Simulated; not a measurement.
# K2H, PBE0: a self-consistent calculation at fixed positions

Program: an electronic-structure code (development build), plane waves with its own PAW datasets. The cell is a known structure type with other elements put in, then strained and with its atoms displaced. It was generated, and needn't be a real material.

## Input

Lengths are in Å, energies in eV and positions fractional. Keys for the starting density, mixing and convergence are left out.

```yaml
crystal:
  lattice:
    - [2.983579, 2.075366, 0.010392]
    - [2.982379, -2.073582, 0.032517]
    - [0.529097, 0.032913, -5.924197]
  atoms:
    - { symbol: K, position: [0.979132, 0.999732, 0.004585] }
    - { symbol: K, position: [0.543296, 0.465374, 0.528429] }
    - { symbol: H, position: [0.697602, 0.730134, 0.757403] }
kpoints:
  mp_grid: { grid: [4, 4, 2], shift: [0, 0, 0] }
magnetization:
  spin_polarized: false
scf:
  occupations: { method: fermi_dirac }
hamiltonian:
  pseudopotentials: { kind: paw }
  xc: pbe0
basis:
  ecutwfc: 420
```

## Result

The hybrid ran on the mesh above. Its free energy and density were then corrected to a 5×5×3 mesh, by adding the change that a PBE run showed between the two meshes.

- Free energy: -3092.4572 eV per cell, -1030.8191 eV per atom (its zero depends on the PAW datasets)
- Valence electrons: 19
- k-points at the start of the run: 20
- Spin: not polarised

Electrons near each atom are the smooth valence density's integral over a sphere (radii in Å: K 1.40, H 0.66). The spheres may overlap, only waves up to 11 Å⁻¹ are summed, and the values aren't ionic charges.

| Atom | Electrons |
|---|---|
| K 1 | 7.90 |
| K 2 | 7.96 |
| H 3 | 0.69 |

Long-wave Fourier components of the smooth valence density, as its integral over the cell times exp(-iG·r), in electrons:

| h k l | d, Å | Re | Im |
|---|---|---|---|
| 0 0 1 | 5.928 | 0.16 | 2.05 |
| 0 1 0 | 3.403 | 0.03 | -0.23 |
| 1 0 0 | 3.402 | -0.17 | 3.15 |
| 1 0 1 | 3.024 | 8.72 | -1.91 |
| 0 1 1 | 3.001 | 9.16 | 0.04 |
| 1 1 0 | 2.973 | 9.13 | 0.03 |
| 0 0 2 | 2.964 | 8.72 | -1.89 |
| 0 1 -1 | 2.904 | 10.3 | 2.19 |
| 1 0 -1 | 2.882 | 10.5 | 0.65 |
| 1 1 1 | 2.749 | 0.39 | 0.73 |
| 1 1 -1 | 2.575 | -0.36 | 0.72 |
| 1 0 2 | 2.299 | 0.83 | 1.86 |
| 0 1 2 | 2.278 | 0.02 | -0.34 |
| 0 1 -2 | 2.194 | 0.69 | -2.28 |

This state isn't known to be the ground state.
